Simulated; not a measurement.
# Te8Cu4Cl4, a composed functional: a self-consistent calculation at fixed positions

Program: an electronic-structure code (development build), plane waves with its own PAW datasets. The cell is a slab in vacuum. It was generated, and needn't be a real material.

## Input

Lengths are in Å, energies in eV and positions fractional. Keys for the starting density, mixing and convergence are left out.

```yaml
crystal:
  lattice:
    - [10.970154, 0.0, 0.0]
    - [-2.02649, -9.504944, 0.0]
    - [0.0, 0.0, 20.67086521]
  atoms:
    - { symbol: Te, position: [0.35577, 0.884575, 0.43228269] }
    - { symbol: Te, position: [0.126322, 0.483782, 0.45101524] }
    - { symbol: Te, position: [0.592391, 0.835751, 0.57456692] }
    - { symbol: Te, position: [0.81391, 0.236926, 0.54886291] }
    - { symbol: Cu, position: [0.201298, 0.812044, 0.58133607], spin: 1.0 }
    - { symbol: Cu, position: [0.195999, 0.20095, 0.55434628], spin: -1.0 }
    - { symbol: Cu, position: [0.751061, 0.907144, 0.41120678], spin: 1.0 }
    - { symbol: Cu, position: [0.730971, 0.511846, 0.44586179], spin: -1.0 }
    - { symbol: Te, position: [0.332527, 0.453398, 0.53080918] }
    - { symbol: Te, position: [0.125813, 0.753156, 0.47699744] }
    - { symbol: Te, position: [0.630117, 0.273312, 0.47554383] }
    - { symbol: Te, position: [0.837546, 0.954281, 0.52911588] }
    - { symbol: Cl, position: [0.094471, 0.119469, 0.46966559] }
    - { symbol: Cl, position: [0.338939, 0.05805, 0.58879322] }
    - { symbol: Cl, position: [0.850774, 0.609513, 0.53464409] }
    - { symbol: Cl, position: [0.616741, 0.687649, 0.41927377] }
kpoints:
  mp_grid: { grid: [2, 2, 1], shift: [0.0, 0.0, 0.0] }
magnetization:
  spin_polarized: true
scf:
  occupations: { method: fermi_dirac, width: 0.0348 }
hamiltonian:
  pseudopotentials: { kind: paw }
  xc:
    exchange: { pbe: { weight: 1.0, kappa: 1.213, mu: 0.1693 } }
    correlation: lda
efield:
  axis: 3
  dipole_correction: true
  amplitude: -0.149
basis:
  ecutwfc: 420
```

## Result

- Free energy: -86886.4357 eV per cell, -5430.4022 eV per atom (its zero depends on the PAW datasets)
- Energy extrapolated to zero smearing: -86886.4106 eV per cell
- Valence electrons: 232
- k-points at the start of the run: 4
- Spin: collinear

Electrons near each atom are the smooth valence density's integral over a sphere (radii in Å: Te 1.40, Cu 1.40, Cl 1.28). The spheres may overlap, only waves up to 11 Å⁻¹ are summed, and the values aren't ionic charges. The spin moments are the program's own, from other spheres that don't overlap.

| Atom | Electrons | Spin moment, μB |
|---|---|---|
| Te 1 | 13.96 | -0.42 |
| Te 2 | 14.03 | -0.06 |
| Te 3 | 13.92 | -0.47 |
| Te 4 | 14.06 | 0.05 |
| Cu 5 | 18.27 | -0.01 |
| Cu 6 | 18.45 | -0.09 |
| Cu 7 | 18.15 | 0.00 |
| Cu 8 | 18.40 | 0.02 |
| Te 9 | 13.99 | -0.05 |
| Te 10 | 14.15 | 0.00 |
| Te 11 | 14.14 | 0.06 |
| Te 12 | 13.99 | 0.00 |
| Cl 13 | 6.26 | -0.01 |
| Cl 14 | 6.18 | -0.04 |
| Cl 15 | 6.21 | -0.01 |
| Cl 16 | 6.22 | -0.02 |

Long-wave Fourier components of the smooth valence density, as the integral over the cell of the density times exp(-iG·r), in electrons:

| h k l | d, Å | Re | Im |
|---|---|---|---|
| 0 0 1 | 20.671 | -214 | 1.69 |
| 1 0 0 | 10.729 | 5.59 | 1.73 |
| 0 0 2 | 10.335 | 166 | -3.05 |
| 1 0 1 | 9.523 | 10.5 | 1.10 |
| 1 0 -1 | 9.523 | -24.7 | -3.94 |
| 0 1 0 | 9.505 | 16.2 | 20.7 |
| 0 1 1 | 8.636 | -3.84 | -6.38 |
| 0 1 -1 | 8.636 | -19.9 | -25.5 |
| 1 -1 0 | 7.989 | -4.45 | 5.22 |
| 1 -1 1 | 7.452 | 4.54 | -3.75 |
| 1 -1 -1 | 7.452 | 3.28 | -3.76 |
| 1 0 2 | 7.444 | -19.0 | -4.08 |
| 1 0 -2 | 7.444 | 40.5 | 5.37 |
| 0 1 2 | 6.996 | -13.7 | -14.2 |

This state isn't known to be the ground state.
